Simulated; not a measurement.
# Ca4Au4Pb2, PBE: a self-consistent calculation at fixed positions

Program: an electronic-structure code (development build), plane waves with its own PAW datasets. The cell is a crystal's, with a point defect. It was generated, and needn't be a real material.

## Input

Lengths are in Å, energies in eV and positions fractional. Keys for the starting density, mixing and convergence are left out.

```yaml
crystal:
  lattice:
    - [8.275517, 0.153671, 0.023868]
    - [0.153671, 8.446652, -0.071205]
    - [0.011359, -0.033887, 3.817423]
  atoms:
    - { symbol: Ca, position: [0.163503, 0.680085, 0.545677] }
    - { symbol: Ca, position: [0.324539, 0.152056, 0.491689] }
    - { symbol: Ca, position: [0.821489, 0.30464, 0.4751] }
    - { symbol: Ca, position: [0.679078, 0.803733, 0.465319] }
    - { symbol: Au, position: [0.623956, 0.087747, 0.957072] }
    - { symbol: Pb, position: [0.916869, 0.605157, 0.099347] }
    - { symbol: Au, position: [0.383333, 0.851331, 0.9973] }
    - { symbol: Au, position: [0.103186, 0.374076, 0.039071] }
    - { symbol: Pb, position: [0.96091, 0.999968, 0.016272] }
    - { symbol: Au, position: [0.528754, 0.476904, 0.02325] }
kpoints:
  mp_grid: { grid: [2, 2, 5], shift: [0.5, 0.0, 0.5] }
magnetization:
  spin_polarized: false
scf:
  occupations: { method: fermi_dirac }
  lower_state_search: "off"
hamiltonian:
  pseudopotentials: { kind: paw }
  xc: pbe
basis:
  ecutwfc: 420
```

## Result

- Free energy: -83681.7741 eV per cell, -8368.1774 eV per atom (its zero depends on the PAW datasets)
- Energy extrapolated to zero smearing: -83681.6907 eV per cell
- Valence electrons: 144
- k-points at the start of the run: 10
- Spin: not polarised

Electrons near each atom are the smooth valence density's integral over a sphere (radii in Å: Ca 1.40, Au 1.40, Pb 1.40). The spheres may overlap, only waves up to 11 Å⁻¹ are summed, and the values aren't ionic charges.

| Atom | Electrons |
|---|---|
| Ca 1 | 8.53 |
| Ca 2 | 8.36 |
| Ca 3 | 8.45 |
| Ca 4 | 8.47 |
| Au 5 | 17.84 |
| Pb 6 | 12.39 |
| Au 7 | 17.81 |
| Au 8 | 17.95 |
| Pb 9 | 12.03 |
| Au 10 | 17.64 |

Long-wave Fourier components of the smooth valence density, as its integral over the cell times exp(-iG·r), in electrons:

| h k l | d, Å | Re | Im |
|---|---|---|---|
| 0 1 0 | 8.441 | -0.42 | -1.58 |
| 1 0 0 | 8.271 | -5.19 | 2.99 |
| 1 1 0 | 6.020 | -8.40 | -0.02 |
| 1 -1 0 | 5.802 | -18.6 | 8.80 |
| 0 2 0 | 4.221 | 10.9 | 7.08 |
| 2 0 0 | 4.136 | 16.9 | -6.75 |
| 0 0 1 | 3.817 | 45.6 | -8.84 |
| 1 2 0 | 3.817 | 7.36 | 7.92 |
| 2 1 0 | 3.769 | -25.1 | 10.5 |
| 1 -2 0 | 3.705 | -17.2 | 10.6 |
| 2 -1 0 | 3.661 | 3.13 | 10.9 |
| 0 1 -1 | 3.501 | -1.95 | -12.5 |
| 1 0 1 | 3.474 | -5.32 | -7.50 |
| 1 0 -1 | 3.457 | -9.64 | 7.18 |

This state isn't known to be the ground state.
